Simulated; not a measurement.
# Ti2N2Br2, a composed functional: a self-consistent calculation at fixed positions

Program: an electronic-structure code (development build), plane waves with its own PAW datasets. The cell is strained, with displaced atoms. It was generated, and needn't be a real material.

## Input

Lengths are in Å, energies in eV and positions fractional. Keys for the starting density, mixing and convergence are left out.

```yaml
crystal:
  lattice:
    - [3.982421, -0.015207, 0.009653]
    - [-0.012968, 3.483575, 0.008984]
    - [0.02048, 0.022351, 8.624484]
  atoms:
    - { symbol: Ti, position: [0.019747, 0.512218, 0.0828], spin: 1.0 }
    - { symbol: Ti, position: [0.525787, 0.047614, 0.93356], spin: 1.0 }
    - { symbol: "N", position: [0.980837, 0.958782, 0.970185], spin: 0.0 }
    - { symbol: "N", position: [0.487217, 0.514895, 0.061353], spin: 0.0 }
    - { symbol: Br, position: [0.992654, 0.022594, 0.335423], spin: 0.0 }
    - { symbol: Br, position: [0.492717, 0.4954, 0.662585], spin: 0.0 }
kpoints:
  mp_grid: { grid: [3, 3, 1], shift: [0, 0, 0] }
magnetization:
  spin_polarized: true
scf:
  occupations: { method: gaussian, width: 0.0212 }
hamiltonian:
  pseudopotentials: { kind: paw }
  xc: { preset: r2scan0, exx: 0.269 }
basis:
  ecutwfc: 500
```

## Result

The hybrid ran on the mesh above. Its free energy and density were then corrected to a 5×5×2 mesh, by adding the change that an r2SCAN run showed between the two meshes.

- Free energy: -11367.6715 eV per cell, -1894.6119 eV per atom (its zero depends on the PAW datasets)
- Valence electrons: 48
- k-points at the start of the run: 5
- Spin: collinear, with every site's spin moment under 0.01 μB

Electrons near each atom are the smooth valence density's integral over a sphere (radii in Å: Ti 1.40, N 1.02, Br 1.40). The spheres may overlap, only waves up to 11 Å⁻¹ are summed, and the values aren't ionic charges.

| Atom | Electrons |
|---|---|
| Ti 1 | 11.59 |
| Ti 2 | 11.27 |
| N 3 | 5.12 |
| N 4 | 5.05 |
| Br 5 | 6.05 |
| Br 6 | 6.01 |

Long-wave Fourier components of the smooth valence density, as the integral over the cell of the density times exp(-iG·r), in electrons:

| h k l | d, Å | Re | Im |
|---|---|---|---|
| 0 0 1 | 8.624 | 22.2 | -1.97 |
| 0 0 2 | 4.312 | 13.1 | -2.59 |
| 1 0 0 | 3.982 | 0.05 | 0.48 |
| 1 0 1 | 3.622 | -1.01 | -11.0 |
| 1 0 -1 | 3.609 | 0.87 | 11.9 |
| 0 1 0 | 3.483 | -0.48 | -0.99 |
| 0 1 1 | 3.236 | 0.98 | 3.03 |
| 0 1 -1 | 3.224 | -0.61 | -3.01 |
| 1 0 2 | 2.933 | -2.61 | -2.24 |
| 1 0 -2 | 2.919 | 1.68 | 3.29 |
| 0 0 3 | 2.875 | 12.0 | -1.58 |
| 0 1 2 | 2.717 | 3.41 | 17.8 |
| 0 1 -2 | 2.703 | -0.50 | -17.4 |
| 1 -1 0 | 2.632 | -2.23 | -0.03 |

This state isn't known to be the ground state. A hybrid can settle in a wrong state on a partly filled d or f shell, so these values are doubtful.
